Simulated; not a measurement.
# Dy3Pr, HSE06: a self-consistent calculation at fixed positions

Program: an electronic-structure code (development build), plane waves with its own PAW datasets. The cell is a known structure type with other elements put in, at an estimated volume. It was generated, and needn't be a real material.

## Input

Lengths are in Å, energies in eV and positions fractional. Keys for the starting density, mixing and convergence are left out.

```yaml
crystal:
  lattice:
    - [4.683614, 0.0, 0.0]
    - [0.0, 4.683614, 0.0]
    - [0.0, 0.0, 4.683614]
  atoms:
    - { symbol: Dy, position: [0.0, 0.5, 0.5] }
    - { symbol: Dy, position: [0.5, 0.0, 0.5] }
    - { symbol: Dy, position: [0.5, 0.5, 0.0] }
    - { symbol: Pr, position: [0.0, 0.0, 0.0] }
kpoints:
  mp_grid: { grid: [2, 2, 2], shift: [0, 0, 0] }
magnetization:
  spin_polarized: false
scf:
  occupations: { method: cold, width: 0.065 }
hamiltonian:
  pseudopotentials: { kind: paw }
  xc: hse06
basis:
  ecutwfc: 420
```

## Result

The hybrid ran on the mesh above. Its free energy and density were then corrected to a 4×4×4 mesh, by adding the change that a PBE run showed between the two meshes.

- Free energy: -38734.9290 eV per cell, -9683.7323 eV per atom (its zero depends on the PAW datasets)
- Valence electrons: 73
- k-points at the start of the run: 4
- Spin: not polarised

Electrons near each atom are the smooth valence density's integral over a sphere (radii in Å: Dy 1.40, Pr 1.40). The spheres may overlap, only waves up to 11 Å⁻¹ are summed, and the values aren't ionic charges.

| Atom | Electrons |
|---|---|
| Dy 1 | 18.11 |
| Dy 2 | 18.11 |
| Dy 3 | 18.11 |
| Pr 4 | 10.56 |

Long-wave Fourier components of the smooth valence density, as its integral over the cell times exp(-iG·r), in electrons:

| h k l | d, Å | Re | Im |
|---|---|---|---|
| 0 0 1 | 4.684 | -7.21 | 0.00 |
| 0 1 0 | 4.684 | -7.21 | 0.00 |
| 1 0 0 | 4.684 | -7.21 | 0.00 |
| 0 1 1 | 3.312 | -7.29 | 0.00 |
| 0 1 -1 | 3.312 | -7.29 | 0.00 |
| 1 0 1 | 3.312 | -7.29 | 0.00 |
| 1 0 -1 | 3.312 | -7.29 | 0.00 |
| 1 1 0 | 3.312 | -7.29 | 0.00 |
| 1 -1 0 | 3.312 | -7.29 | 0.00 |
| 1 1 1 | 2.704 | 39.8 | 0.00 |
| 1 1 -1 | 2.704 | 39.8 | 0.00 |
| 1 -1 1 | 2.704 | 39.8 | 0.00 |
| 1 -1 -1 | 2.704 | 39.8 | 0.00 |
| 0 0 2 | 2.342 | 34.6 | 0.00 |

A later search on this cell and these settings reached a lower state, so the state above isn't the ground state.
